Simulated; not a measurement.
# GaBaP2O8, PBE: a self-consistent calculation at fixed positions

Program: an electronic-structure code (development build), plane waves with its own PAW datasets. The cell is a known structure type with other elements put in, then strained and with its atoms displaced. It was generated, and needn't be a real material.

## Input

Lengths are in Å, energies in eV and positions fractional. Keys for the starting density, mixing and convergence are left out.

```yaml
crystal:
  lattice:
    - [3.801409, 2.359717, -0.02104]
    - [3.905505, -2.523111, 0.085026]
    - [0.582718, 0.146945, -7.434198]
  atoms:
    - { symbol: Ga, position: [0.999378, 0.995432, 0.002168] }
    - { symbol: Ba, position: [0.99484, 0.998048, 0.498057] }
    - { symbol: P, position: [0.359259, 0.375293, 0.805601] }
    - { symbol: P, position: [0.628363, 0.635672, 0.19422] }
    - { symbol: O, position: [0.234555, 0.230777, 0.955449] }
    - { symbol: O, position: [0.777045, 0.767784, 0.047275] }
    - { symbol: O, position: [0.325241, 0.309786, 0.616385] }
    - { symbol: O, position: [0.68078, 0.683121, 0.378039] }
    - { symbol: O, position: [0.725642, 0.231547, 0.824968] }
    - { symbol: O, position: [0.781433, 0.262741, 0.174875] }
    - { symbol: O, position: [0.271453, 0.770016, 0.171578] }
    - { symbol: O, position: [0.224838, 0.730261, 0.824478] }
kpoints:
  mp_grid: { grid: [5, 4, 3], shift: [0.5, 0.0, 0.0] }
magnetization:
  spin_polarized: false
scf:
  occupations: { method: fermi_dirac }
  lower_state_search: "off"
hamiltonian:
  pseudopotentials: { kind: paw }
  xc: pbe
basis:
  ecutwfc: 420
```

## Result

- Free energy: -15787.0624 eV per cell, -1315.5885 eV per atom (its zero depends on the PAW datasets)
- Energy extrapolated to zero smearing: -15786.9760 eV per cell
- Valence electrons: 81
- k-points at the start of the run: 31
- Spin: not polarised

Electrons near each atom are the smooth valence density's integral over a sphere (radii in Å: Ga 1.40, Ba 1.40, P 1.39, O 0.95). The spheres may overlap, only waves up to 11 Å⁻¹ are summed, and the values aren't ionic charges.

| Atom | Electrons |
|---|---|
| Ga 1 | 15.09 |
| Ba 2 | 7.42 |
| P 3 | 10.88 |
| P 4 | 10.86 |
| O 5 | 6.02 |
| O 6 | 6.06 |
| O 7 | 5.93 |
| O 8 | 5.98 |
| O 9 | 6.01 |
| O 10 | 5.98 |
| O 11 | 6.08 |
| O 12 | 6.04 |

Long-wave Fourier components of the smooth valence density, as its integral over the cell times exp(-iG·r), in electrons:

| h k l | d, Å | Re | Im |
|---|---|---|---|
| 0 0 1 | 7.434 | 19.8 | -0.44 |
| 0 1 0 | 4.205 | 9.61 | 0.39 |
| 1 0 0 | 4.035 | 9.30 | 0.07 |
| 1 1 0 | 3.841 | 17.6 | 0.91 |
| 0 0 2 | 3.717 | 8.71 | -0.43 |
| 0 1 1 | 3.663 | 20.3 | 0.16 |
| 1 0 1 | 3.659 | 20.8 | -0.78 |
| 0 1 -1 | 3.656 | -3.97 | 0.82 |
| 1 1 1 | 3.516 | -3.58 | 0.30 |
| 1 0 -1 | 3.442 | -2.72 | 0.25 |
| 1 1 -1 | 3.317 | 21.6 | 0.36 |
| 1 0 2 | 2.838 | 11.7 | -0.64 |
| 0 1 2 | 2.788 | 11.5 | -0.58 |
| 0 1 -2 | 2.782 | 15.5 | 0.60 |

This state isn't known to be the ground state.
